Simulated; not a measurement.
# BiKO6Li6, r2SCAN: a self-consistent calculation at fixed positions

Program: an electronic-structure code (development build), plane waves with its own PAW datasets. The cell is a slab in vacuum. It was generated, and needn't be a real material.

## Input

Lengths are in Å, energies in eV and positions fractional. Keys for the starting density, mixing and convergence are left out.

```yaml
crystal:
  lattice:
    - [5.577007, 0.0, 0.0]
    - [-1.136123, 5.45062, 0.0]
    - [0.0, 0.0, 21.4045603]
  atoms:
    - { symbol: Bi, position: [0.735444, 0.790731, 0.58006832] }
    - { symbol: K, position: [0.398684, 0.357597, 0.45526897] }
    - { symbol: O, position: [0.85442, 0.243503, 0.40368713] }
    - { symbol: O, position: [0.249808, 0.871885, 0.39711164] }
    - { symbol: O, position: [0.102992, 0.083364, 0.56037842] }
    - { symbol: O, position: [0.930804, 0.605147, 0.50587326] }
    - { symbol: O, position: [0.509572, 0.534703, 0.60288836] }
    - { symbol: O, position: [0.633939, 0.968559, 0.51110745] }
    - { symbol: Li, position: [0.211814, 0.892525, 0.48906745] }
    - { symbol: Li, position: [0.43352, 0.146282, 0.58312797] }
    - { symbol: Li, position: [0.915124, 0.638542, 0.41732489] }
    - { symbol: Li, position: [0.612329, 0.972365, 0.41819803] }
    - { symbol: Li, position: [0.134929, 0.42048, 0.57228785] }
    - { symbol: Li, position: [0.891853, 0.220729, 0.49451311] }
kpoints:
  mp_grid: { grid: [4, 4, 1], shift: [0.0, 0.5, 0.0] }
magnetization:
  spin_polarized: false
scf:
  occupations: { method: fermi_dirac }
  lower_state_search: "off"
hamiltonian:
  pseudopotentials: { kind: paw }
  xc: r2scan
efield:
  axis: 3
  dipole_correction: true
basis:
  ecutwfc: 500
```

## Result

- Free energy: -18595.6937 eV per cell, -1328.2638 eV per atom (its zero depends on the PAW datasets)
- Energy extrapolated to zero smearing: -18595.5158 eV per cell
- Valence electrons: 78
- k-points at the start of the run: 8
- Spin: not polarised

Electrons near each atom are the smooth valence density's integral over a sphere (radii in Å: Bi 1.40, K 1.40, O 0.95, Li 1.40). The spheres may overlap, only waves up to 11 Å⁻¹ are summed, and the values aren't ionic charges.

| Atom | Electrons |
|---|---|
| Bi 1 | 13.56 |
| K 2 | 7.84 |
| O 3 | 5.47 |
| O 4 | 5.45 |
| O 5 | 5.66 |
| O 6 | 5.62 |
| O 7 | 5.84 |
| O 8 | 5.78 |
| Li 9 | 3.31 |
| Li 10 | 3.11 |
| Li 11 | 3.03 |
| Li 12 | 3.47 |
| Li 13 | 3.14 |
| Li 14 | 3.75 |

Long-wave Fourier components of the smooth valence density, as its integral over the cell times exp(-iG·r), in electrons:

| h k l | d, Å | Re | Im |
|---|---|---|---|
| 0 0 1 | 21.405 | -69.6 | 3.55 |
| 0 0 2 | 10.702 | 47.6 | -6.33 |
| 0 0 3 | 7.135 | -20.2 | 7.81 |
| 1 0 0 | 5.460 | -0.79 | 8.85 |
| 0 1 0 | 5.451 | 5.80 | 5.36 |
| 0 0 4 | 5.351 | -3.66 | -7.80 |
| 1 0 1 | 5.290 | -4.40 | -11.4 |
| 1 0 -1 | 5.290 | 4.64 | -4.60 |
| 0 1 1 | 5.282 | -10.5 | -6.28 |
| 0 1 -1 | 5.282 | -0.22 | -2.40 |
| 1 0 2 | 4.863 | 8.96 | 10.3 |
| 1 0 -2 | 4.863 | -5.89 | 1.09 |
| 0 1 2 | 4.857 | 13.0 | 3.88 |
| 0 1 -2 | 4.857 | -4.53 | -0.31 |

This state isn't known to be the ground state.
